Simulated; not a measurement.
# Ag2Ga2Se4S, r2SCAN: a self-consistent calculation at fixed positions

Program: an electronic-structure code (development build), plane waves with its own PAW datasets. The cell is a crystal's, with a point defect. It was generated, and needn't be a real material.

## Input

Lengths are in Å, energies in eV and positions fractional. Keys for the starting density, mixing and convergence are left out.

```yaml
crystal:
  lattice:
    - [-0.001879, 6.211344, -0.011663]
    - [6.206934, -0.001879, 0.00225]
    - [3.100478, 3.115355, -5.650301]
  atoms:
    - { symbol: Ag, position: [0.990979, 0.992834, 0.002819] }
    - { symbol: Ag, position: [0.783152, 0.250853, 0.483514] }
    - { symbol: Ga, position: [0.493554, 0.515873, 0.007576] }
    - { symbol: Ga, position: [0.229786, 0.725494, 0.490087] }
    - { symbol: Se, position: [0.36474, 0.389439, 0.73826] }
    - { symbol: Se, position: [0.587489, 0.121299, 0.26557] }
    - { symbol: Se, position: [0.846608, 0.868269, 0.76721] }
    - { symbol: Se, position: [0.131611, 0.635764, 0.240138] }
    - { symbol: S, position: [0.783147, 0.772061, 0.484428] }
kpoints:
  mp_grid: { grid: [4, 4, 3], shift: [0.0, 0.0, 0.0] }
magnetization:
  spin_polarized: false
scf:
  occupations: { method: fermi_dirac }
  lower_state_search: "off"
hamiltonian:
  pseudopotentials: { kind: paw }
  xc: r2scan
total_charge: -2
basis:
  ecutwfc: 500
```

## Result

- Free energy: -45589.2007 eV per cell, -5065.4667 eV per atom (its zero depends on the PAW datasets)
- Energy extrapolated to zero smearing: -45589.1350 eV per cell
- Valence electrons: 136
- k-points at the start of the run: 26
- Spin: not polarised

Electrons near each atom are the smooth valence density's integral over a sphere (radii in Å: Ag 1.40, Ga 1.40, Se 1.40, S 1.32). The spheres may overlap, only waves up to 11 Å⁻¹ are summed, and the values aren't ionic charges.

| Atom | Electrons |
|---|---|
| Ag 1 | 18.21 |
| Ag 2 | 18.15 |
| Ga 3 | 12.07 |
| Ga 4 | 12.05 |
| Se 5 | 15.13 |
| Se 6 | 15.13 |
| Se 7 | 15.25 |
| Se 8 | 15.32 |
| S 9 | 5.48 |

Long-wave Fourier components of the smooth valence density, as its integral over the cell times exp(-iG·r), in electrons:

| h k l | d, Å | Re | Im |
|---|---|---|---|
| 0 0 1 | 5.646 | -4.66 | -3.74 |
| 1 0 1 | 5.451 | 0.26 | -7.51 |
| 0 1 0 | 5.441 | 3.79 | 3.31 |
| 0 1 1 | 5.438 | 5.82 | 3.97 |
| 1 0 0 | 5.434 | 7.33 | 8.05 |
| 1 -1 0 | 4.392 | 4.49 | 5.49 |
| 1 1 1 | 4.389 | 4.58 | -3.32 |
| 1 -1 1 | 3.472 | 38.4 | 46.8 |
| 1 1 2 | 3.469 | 45.4 | -43.7 |
| 1 1 0 | 3.462 | 39.2 | 48.4 |
| 1 -1 -1 | 3.461 | 50.0 | -48.7 |
| 1 0 2 | 3.224 | 3.82 | 9.62 |
| 0 1 -1 | 3.219 | 6.08 | 6.87 |
| 0 1 2 | 3.217 | 4.20 | 4.72 |

This state isn't known to be the ground state.
